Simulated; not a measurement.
# Zr2Ge6Sn2, PBE: a self-consistent calculation at fixed positions

Program: an electronic-structure code (development build), plane waves with its own PAW datasets. The cell is a known structure type with other elements put in, then strained and with its atoms displaced. It was generated, and needn't be a real material.

## Input

Lengths are in Å, energies in eV and positions fractional. Keys for the starting density, mixing and convergence are left out.

```yaml
crystal:
  lattice:
    - [6.381039, -0.036232, 0.014309]
    - [-3.221897, 5.437977, 0.107385]
    - [0.013293, 0.122868, 5.728367]
  atoms:
    - { symbol: Zr, position: [0.341548, 0.668469, 0.747832] }
    - { symbol: Zr, position: [0.661857, 0.338516, 0.265143] }
    - { symbol: Ge, position: [0.197496, 0.391211, 0.254486] }
    - { symbol: Ge, position: [0.796258, 0.188384, 0.747692] }
    - { symbol: Ge, position: [0.61925, 0.806333, 0.237819] }
    - { symbol: Ge, position: [0.788675, 0.610766, 0.739437] }
    - { symbol: Ge, position: [0.209049, 0.820294, 0.242441] }
    - { symbol: Ge, position: [0.390547, 0.190403, 0.743908] }
    - { symbol: Sn, position: [0.000117, 0.988738, 0.005024] }
    - { symbol: Sn, position: [0.008954, 0.001306, 0.510572] }
kpoints:
  mp_grid: { grid: [4, 4, 3], shift: [0.5, 0.0, 0.5] }
magnetization:
  spin_polarized: false
scf:
  occupations: { method: methfessel_paxton, width: 0.0116 }
  lower_state_search: "off"
hamiltonian:
  pseudopotentials: { kind: paw }
  xc: pbe
basis:
  ecutwfc: 420
```

## Result

- Free energy: -46179.6855 eV per cell, -4617.9686 eV per atom (its zero depends on the PAW datasets)
- Energy extrapolated to zero smearing: -46179.6855 eV per cell
- Valence electrons: 136
- k-points at the start of the run: 24
- Spin: not polarised

Electrons near each atom are the smooth valence density's integral over a sphere (radii in Å: Zr 1.40, Ge 1.40, Sn 1.40). The spheres may overlap, only waves up to 11 Å⁻¹ are summed, and the values aren't ionic charges.

| Atom | Electrons |
|---|---|
| Zr 1 | 9.82 |
| Zr 2 | 9.82 |
| Ge 3 | 13.09 |
| Ge 4 | 13.06 |
| Ge 5 | 13.11 |
| Ge 6 | 13.17 |
| Ge 7 | 13.11 |
| Ge 8 | 13.17 |
| Sn 9 | 12.78 |
| Sn 10 | 12.78 |

Long-wave Fourier components of the smooth valence density, as its integral over the cell times exp(-iG·r), in electrons:

| h k l | d, Å | Re | Im |
|---|---|---|---|
| 0 0 1 | 5.724 | -1.31 | 0.47 |
| 1 -1 0 | 5.526 | 13.8 | -1.55 |
| 1 0 0 | 5.470 | 8.19 | 0.22 |
| 0 1 0 | 5.416 | 13.2 | 0.86 |
| 0 1 1 | 4.021 | 15.3 | 3.29 |
| 1 -1 -1 | 4.011 | -13.5 | 1.28 |
| 1 0 1 | 4.007 | -15.1 | -1.10 |
| 1 -1 1 | 3.942 | 13.3 | 1.64 |
| 1 0 -1 | 3.905 | 15.1 | 0.62 |
| 0 1 -1 | 3.853 | -12.2 | 2.44 |
| 2 -1 0 | 3.190 | 15.2 | 1.72 |
| 1 -2 0 | 3.158 | 13.6 | -3.83 |
| 1 1 0 | 3.127 | 14.6 | -1.49 |
| 0 0 2 | 2.862 | -51.4 | -4.64 |

This state isn't known to be the ground state.
